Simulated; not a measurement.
# HfLi2F6, PBE0: a self-consistent calculation at fixed positions

Program: an electronic-structure code (development build), plane waves with its own PAW datasets. The cell is strained, with displaced atoms. It was generated, and needn't be a real material.

## Input

Lengths are in Å, energies in eV and positions fractional. Keys for the starting density, mixing and convergence are left out.

```yaml
crystal:
  lattice:
    - [2.484986, 4.352737, 0.022224]
    - [-2.514702, 4.369894, 0.003145]
    - [0.017813, 0.013676, 4.679306]
  atoms:
    - { symbol: Hf, position: [0.009754, 0.997429, 0.989819] }
    - { symbol: Li, position: [0.347886, 0.329351, 0.492333] }
    - { symbol: Li, position: [0.656516, 0.667133, 0.491171] }
    - { symbol: F, position: [0.98439, 0.330278, 0.245206] }
    - { symbol: F, position: [0.666883, 0.994654, 0.272246] }
    - { symbol: F, position: [0.332839, 0.667985, 0.255917] }
    - { symbol: F, position: [0.67876, 0.326121, 0.724828] }
    - { symbol: F, position: [0.325386, 0.9944, 0.732181] }
    - { symbol: F, position: [0.998821, 0.66299, 0.738776] }
kpoints:
  mp_grid: { grid: [3, 3, 2], shift: [0, 0, 0] }
magnetization:
  spin_polarized: false
scf:
  occupations: { method: fermi_dirac }
hamiltonian:
  pseudopotentials: { kind: paw }
  xc: pbe0
basis:
  ecutwfc: 420
```

## Result

The hybrid ran on the mesh above. Its free energy and density were then corrected to a 4×4×4 mesh, by adding the change that a PBE run showed between the two meshes.

- Free energy: -20993.0986 eV per cell, -2332.5665 eV per atom (its zero depends on the PAW datasets)
- Valence electrons: 74
- k-points at the start of the run: 10
- Spin: not polarised

Electrons near each atom are the smooth valence density's integral over a sphere (radii in Å: Hf 1.40, Li 1.40, F 0.96). The spheres may overlap, only waves up to 11 Å⁻¹ are summed, and the values aren't ionic charges.

| Atom | Electrons |
|---|---|
| Hf 1 | 24.09 |
| Li 2 | 3.43 |
| Li 3 | 3.59 |
| F 4 | 6.79 |
| F 5 | 6.77 |
| F 6 | 6.78 |
| F 7 | 6.78 |
| F 8 | 6.80 |
| F 9 | 6.77 |

Long-wave Fourier components of the smooth valence density, as its integral over the cell times exp(-iG·r), in electrons:

| h k l | d, Å | Re | Im |
|---|---|---|---|
| 0 0 1 | 4.679 | 13.4 | 1.02 |
| 1 1 0 | 4.361 | 19.4 | -1.91 |
| 0 1 0 | 4.350 | 18.7 | 0.51 |
| 1 0 0 | 4.325 | 18.7 | -0.44 |
| 1 1 1 | 3.200 | 19.2 | -0.39 |
| 0 1 -1 | 3.192 | 18.7 | -0.86 |
| 1 0 1 | 3.191 | 21.4 | 0.06 |
| 1 1 -1 | 3.181 | 19.1 | -2.40 |
| 0 1 1 | 3.180 | 18.9 | 1.61 |
| 1 0 -1 | 3.161 | 20.2 | -3.78 |
| 1 2 0 | 2.521 | 3.83 | -1.37 |
| 2 1 0 | 2.506 | 4.54 | -2.43 |
| 1 -1 0 | 2.500 | 2.99 | -1.08 |
| 0 0 2 | 2.340 | -10.0 | 0.38 |

This state isn't known to be the ground state.
